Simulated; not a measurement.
# ZrBa, a composed functional: a self-consistent calculation at fixed positions

Program: an electronic-structure code (development build), plane waves with its own PAW datasets. The cell is a known structure type with other elements put in, then strained and with its atoms displaced. It was generated, and needn't be a real material.

## Input

Lengths are in Å, energies in eV and positions fractional. Keys for the starting density, mixing and convergence are left out.

```yaml
crystal:
  lattice:
    - [3.928806, -0.02339, -0.047518]
    - [-0.02339, 3.842365, -0.00824]
    - [-0.047518, -0.00824, 3.844972]
  atoms:
    - { symbol: Zr, position: [0.518571, 0.515045, 0.493162] }
    - { symbol: Ba, position: [0.988494, 0.989132, 0.998176] }
kpoints:
  mp_grid: { grid: [5, 5, 5], shift: [0.0, 0.0, 0.0] }
magnetization:
  spin_polarized: false
scf:
  occupations: { method: tetrahedron }
  lower_state_search: "off"
hamiltonian:
  pseudopotentials: { kind: paw }
  xc:
    exchange: { pbe: { weight: 1.0, kappa: 0.486, mu: 0.1355 } }
    correlation: lyp
basis:
  ecutwfc: 420
```

## Result

- Free energy: -9977.0544 eV per cell, -4988.5272 eV per atom (its zero depends on the PAW datasets)
- Valence electrons: 22
- k-points at the start of the run: 63
- Spin: not polarised

Electrons near each atom are the smooth valence density's integral over a sphere (radii in Å: Zr 1.40, Ba 1.40). The spheres may overlap, only waves up to 11 Å⁻¹ are summed, and the values aren't ionic charges.

| Atom | Electrons |
|---|---|
| Zr 1 | 10.00 |
| Ba 2 | 7.57 |

Long-wave Fourier components of the smooth valence density, as its integral over the cell times exp(-iG·r), in electrons:

| h k l | d, Å | Re | Im |
|---|---|---|---|
| 1 0 0 | 3.928 | -2.51 | 1.24 |
| 0 0 1 | 3.844 | -2.54 | -0.26 |
| 0 1 0 | 3.842 | -2.53 | 1.03 |
| 1 0 -1 | 2.781 | 8.16 | -0.67 |
| 1 -1 0 | 2.763 | 8.13 | -0.11 |
| 1 1 0 | 2.730 | 7.83 | -0.70 |
| 0 1 -1 | 2.724 | 7.89 | -0.55 |
| 1 0 1 | 2.714 | 7.87 | -0.15 |
| 0 1 1 | 2.711 | 7.87 | -0.05 |
| 1 -1 -1 | 2.259 | -2.25 | 0.24 |
| 1 1 -1 | 2.247 | -2.13 | 1.20 |
| 1 -1 1 | 2.229 | -2.25 | -0.05 |
| 1 1 1 | 2.205 | -2.19 | 0.87 |
| 2 0 0 | 1.964 | 3.92 | -0.61 |

This state isn't known to be the ground state.
